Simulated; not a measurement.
# Cs2PtCl6, PBE: a self-consistent calculation at fixed positions

Program: an electronic-structure code (development build), plane waves with its own PAW datasets. The cell is disordered. It was generated, and needn't be a real material.

## Input

Lengths are in Å, energies in eV and positions fractional. Keys for the starting density, mixing and convergence are left out.

```yaml
crystal:
  lattice:
    - [6.469895, 0.671939, 0.024835]
    - [-0.378922, 7.372163, 0.719586]
    - [-0.378853, -0.554607, 5.826068]
  atoms:
    - { symbol: Cs, position: [0.843716, 0.408748, 0.118149] }
    - { symbol: Cs, position: [0.19099, 0.921394, 0.562478] }
    - { symbol: Pt, position: [0.682539, 0.130555, 0.637917] }
    - { symbol: Cl, position: [0.721473, 0.626817, 0.602295] }
    - { symbol: Cl, position: [0.412356, 0.509644, 0.768619] }
    - { symbol: Cl, position: [0.092551, 0.376087, 0.633864] }
    - { symbol: Cl, position: [0.831671, 0.922026, 0.096997] }
    - { symbol: Cl, position: [0.250146, 0.691465, 0.071253] }
    - { symbol: Cl, position: [0.35503, 0.433428, 0.344519] }
kpoints:
  mp_grid: { grid: [3, 3, 3], shift: [0.0, 0.5, 0.0] }
magnetization:
  spin_polarized: false
scf:
  occupations: { method: fermi_dirac }
  lower_state_search: "off"
hamiltonian:
  pseudopotentials: { kind: paw }
  xc: pbe
basis:
  ecutwfc: 420
```

## Result

- Free energy: -30341.9851 eV per cell, -3371.3317 eV per atom (its zero depends on the PAW datasets)
- Energy extrapolated to zero smearing: -30341.8434 eV per cell
- Valence electrons: 78
- k-points at the start of the run: 14
- Spin: not polarised

Electrons near each atom are the smooth valence density's integral over a sphere (radii in Å: Cs 1.40, Pt 1.40, Cl 1.28). The spheres may overlap, only waves up to 11 Å⁻¹ are summed, and the values aren't ionic charges.

| Atom | Electrons |
|---|---|
| Cs 1 | 6.70 |
| Cs 2 | 6.69 |
| Pt 3 | 16.48 |
| Cl 4 | 6.09 |
| Cl 5 | 6.05 |
| Cl 6 | 6.13 |
| Cl 7 | 6.06 |
| Cl 8 | 6.09 |
| Cl 9 | 6.10 |

Long-wave Fourier components of the smooth valence density, as the integral over the cell of the density times exp(-iG·r), in electrons:

| h k l | d, Å | Re | Im |
|---|---|---|---|
| 0 1 0 | 7.406 | -5.94 | -5.73 |
| 1 0 0 | 6.480 | -2.09 | 8.06 |
| 0 0 1 | 5.850 | -12.3 | 12.8 |
| 1 1 0 | 5.010 | 12.7 | 13.8 |
| 1 -1 0 | 4.754 | -7.68 | 9.49 |
| 0 1 1 | 4.612 | 2.56 | 13.7 |
| 0 1 -1 | 4.570 | -11.4 | 5.00 |
| 1 0 -1 | 4.503 | 11.7 | 4.38 |
| 1 0 1 | 4.197 | -1.02 | -7.71 |
| 1 1 -1 | 3.899 | 5.68 | -3.00 |
| 1 -1 -1 | 3.799 | 3.65 | 7.08 |
| 1 1 1 | 3.717 | -0.75 | -0.41 |
| 0 2 0 | 3.703 | 9.48 | -1.82 |
| 1 -1 1 | 3.589 | -2.17 | -3.90 |

This state isn't known to be the ground state.
